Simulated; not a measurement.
# Sb2K4Be, PBE: a self-consistent calculation at fixed positions

Program: an electronic-structure code (development build), plane waves with its own PAW datasets. The cell is a known structure type with other elements put in, then strained and with its atoms displaced. It was generated, and needn't be a real material.

## Input

Lengths are in Å, energies in eV and positions fractional. Keys for the starting density, mixing and convergence are left out.

```yaml
crystal:
  lattice:
    - [5.681458, -0.000651, -0.001924]
    - [-2.841292, 5.09836, 0.032438]
    - [-0.002508, -3.344199, 8.497634]
  atoms:
    - { symbol: Sb, position: [0.096579, 0.215241, 0.232469] }
    - { symbol: Sb, position: [0.895084, 0.849424, 0.75215] }
    - { symbol: K, position: [0.365805, 0.726386, 0.121476] }
    - { symbol: K, position: [0.641063, 0.267085, 0.865828] }
    - { symbol: K, position: [0.206848, 0.460546, 0.628083] }
    - { symbol: K, position: [0.804374, 0.565955, 0.365809] }
    - { symbol: Be, position: [0.996536, 0.988683, 0.994154] }
kpoints:
  mp_grid: { grid: [4, 4, 2], shift: [0.0, 0.0, 0.0] }
magnetization:
  spin_polarized: false
scf:
  occupations: { method: fermi_dirac }
  lower_state_search: "off"
hamiltonian:
  pseudopotentials: { kind: paw }
  xc: pbe
basis:
  ecutwfc: 420
```

## Result

- Free energy: -19214.2630 eV per cell, -2744.8947 eV per atom (its zero depends on the PAW datasets)
- Energy extrapolated to zero smearing: -19214.2627 eV per cell
- Valence electrons: 68
- k-points at the start of the run: 20
- Spin: not polarised

Electrons near each atom are the smooth valence density's integral over a sphere (radii in Å: Sb 1.40, K 1.40, Be 1.31). The spheres may overlap, only waves up to 11 Å⁻¹ are summed, and the values aren't ionic charges.

| Atom | Electrons |
|---|---|
| Sb 1 | 13.37 |
| Sb 2 | 13.36 |
| K 3 | 7.86 |
| K 4 | 7.85 |
| K 5 | 7.86 |
| K 6 | 7.87 |
| Be 7 | 2.36 |

Long-wave Fourier components of the smooth valence density, as its integral over the cell times exp(-iG·r), in electrons:

| h k l | d, Å | Re | Im |
|---|---|---|---|
| 0 0 1 | 8.518 | 3.70 | 0.39 |
| 0 1 -1 | 4.987 | 18.2 | -6.06 |
| 1 -1 0 | 4.878 | 13.1 | 5.18 |
| 1 0 0 | 4.877 | 16.2 | 0.60 |
| 0 1 0 | 4.755 | -3.62 | -0.90 |
| 1 0 -1 | 4.617 | 5.61 | 0.23 |
| 1 -1 1 | 4.616 | 4.54 | 2.88 |
| 0 0 2 | 4.259 | -23.1 | -2.20 |
| 0 1 -2 | 3.961 | -12.5 | 2.00 |
| 1 -1 -1 | 3.932 | -12.0 | -0.52 |
| 1 0 1 | 3.930 | -17.0 | -1.15 |
| 0 1 1 | 3.632 | 0.39 | 2.66 |
| 1 0 -2 | 3.550 | 5.74 | -0.70 |
| 1 -1 2 | 3.549 | 5.62 | -3.83 |

This state isn't known to be the ground state.
